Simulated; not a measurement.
# Re, a composed functional: a self-consistent calculation at fixed positions

Program: an electronic-structure code (development build), plane waves with its own PAW datasets. The cell is a known structure type with other elements put in, then strained and with its atoms displaced. It was generated, and needn't be a real material.

## Input

Lengths are in Å, energies in eV and positions fractional. Keys for the starting density, mixing and convergence are left out.

```yaml
crystal:
  lattice:
    - [-0.001128, 1.932806, 1.915662]
    - [1.920222, -0.005409, 1.919942]
    - [1.907744, 1.924608, 0.00707]
  atoms:
    - { symbol: Re, position: [0.051842, 0.948191, 0.091817] }
kpoints:
  mp_grid: { grid: [5, 5, 5], shift: [0, 0, 0] }
magnetization:
  spin_polarized: false
scf:
  occupations: { method: fermi_dirac }
hamiltonian:
  pseudopotentials: { kind: paw }
  xc:
    exchange: pbe
    correlation: pbe
    exx: { coeff: 0.454, omega: 0.334 }
basis:
  ecutwfc: 420
```

## Result

The hybrid ran on the mesh above. Its free energy and density were then corrected to a 8×8×8 mesh, by adding the change that a PBE run showed between the two meshes.

- Free energy: -10869.9784 eV per cell, -10869.9784 eV per atom (its zero depends on the PAW datasets)
- Valence electrons: 15
- k-points at the start of the run: 63
- Spin: not polarised

Electrons near each atom are the smooth valence density's integral over a sphere (radii in Å: Re 1.40). The spheres may overlap, only waves up to 11 Å⁻¹ are summed, and the values aren't ionic charges.

| Atom | Electrons |
|---|---|
| Re 1 | 14.08 |

Long-wave Fourier components of the smooth valence density, as its integral over the cell times exp(-iG·r), in electrons:

| h k l | d, Å | Re | Im |
|---|---|---|---|
| 0 1 0 | 2.226 | 5.14 | 1.73 |
| 1 0 0 | 2.219 | 5.11 | -1.73 |
| 1 1 1 | 2.217 | 4.51 | -2.94 |
| 0 0 1 | 2.206 | 4.47 | -2.91 |
| 1 0 1 | 1.931 | 2.56 | -3.24 |
| 0 1 1 | 1.915 | 3.93 | -1.01 |
| 1 1 0 | 1.914 | 4.06 | 0.00 |
| 1 -1 0 | 1.365 | 1.34 | -1.02 |
| 2 1 1 | 1.361 | 1.03 | -1.31 |
| 0 1 -1 | 1.359 | 1.03 | 1.30 |
| 1 2 1 | 1.358 | 1.62 | -0.42 |
| 1 1 2 | 1.355 | 0.67 | -1.50 |
| 1 0 -1 | 1.350 | 1.58 | 0.41 |
| 1 -1 1 | 1.165 | 0.26 | -0.72 |

This state isn't known to be the ground state.
